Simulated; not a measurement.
# As2I6, a composed functional: a self-consistent calculation at fixed positions

Program: an electronic-structure code (development build), plane waves with its own PAW datasets. The cell is strained, with displaced atoms. It was generated, and needn't be a real material.

## Input

Lengths are in Å, energies in eV and positions fractional. Keys for the starting density, mixing and convergence are left out.

```yaml
crystal:
  lattice:
    - [3.009757, -2.42553, -5.756236]
    - [-0.019151, 4.156684, -5.867543]
    - [4.984586, 6.603046, -0.071273]
  atoms:
    - { symbol: As, position: [0.2033, 0.608051, 0.594001] }
    - { symbol: As, position: [0.802964, 0.400666, 0.401812] }
    - { symbol: I, position: [0.433357, 0.816253, 0.254862] }
    - { symbol: I, position: [0.751179, 0.186558, 0.245004] }
    - { symbol: I, position: [0.066912, 0.504325, 0.245641] }
    - { symbol: I, position: [0.576953, 0.179283, 0.746734] }
    - { symbol: I, position: [0.245276, 0.818532, 0.748786] }
    - { symbol: I, position: [0.929228, 0.511814, 0.748699] }
kpoints:
  mp_grid: { grid: [3, 4, 3], shift: [0.5, 0.5, 0.5] }
magnetization:
  spin_polarized: false
scf:
  occupations: { method: fermi_dirac }
  lower_state_search: "off"
hamiltonian:
  pseudopotentials: { kind: paw }
  xc: { exchange: { slater: 0.14, rpw86: 0.86 }, correlation: pbe }
basis:
  ecutwfc: 420
```

## Result

- Free energy: -54901.6148 eV per cell, -6862.7018 eV per atom (its zero depends on the PAW datasets)
- Energy extrapolated to zero smearing: -54901.6147 eV per cell
- Valence electrons: 132
- k-points at the start of the run: 18
- Spin: not polarised

Electrons near each atom are the smooth valence density's integral over a sphere (radii in Å: As 1.40, I 1.40). The spheres may overlap, only waves up to 11 Å⁻¹ are summed, and the values aren't ionic charges.

| Atom | Electrons |
|---|---|
| As 1 | 14.00 |
| As 2 | 14.03 |
| I 3 | 15.09 |
| I 4 | 15.07 |
| I 5 | 15.11 |
| I 6 | 15.07 |
| I 7 | 15.09 |
| I 8 | 15.09 |

Long-wave Fourier components of the smooth valence density, as its integral over the cell times exp(-iG·r), in electrons:

| h k l | d, Å | Re | Im |
|---|---|---|---|
| 0 0 1 | 6.985 | -22.6 | -0.27 |
| 0 1 1 | 6.110 | 6.86 | 0.05 |
| 1 0 0 | 5.828 | 8.82 | 1.04 |
| 1 1 0 | 5.806 | 9.42 | 0.49 |
| 0 1 0 | 5.346 | -25.3 | 1.94 |
| 1 0 -1 | 5.322 | -23.4 | 0.48 |
| 1 1 1 | 5.264 | -26.6 | 1.27 |
| 0 1 2 | 4.097 | 9.43 | -0.67 |
| 1 1 -1 | 3.946 | 11.3 | 0.10 |
| 1 0 1 | 3.936 | 10.9 | 0.78 |
| 1 -1 -1 | 3.619 | -12.6 | -0.05 |
| 1 2 1 | 3.590 | -11.9 | -0.64 |
| 0 0 2 | 3.493 | -60.1 | -1.26 |
| 1 0 -2 | 3.489 | 20.0 | -0.93 |

This state isn't known to be the ground state.
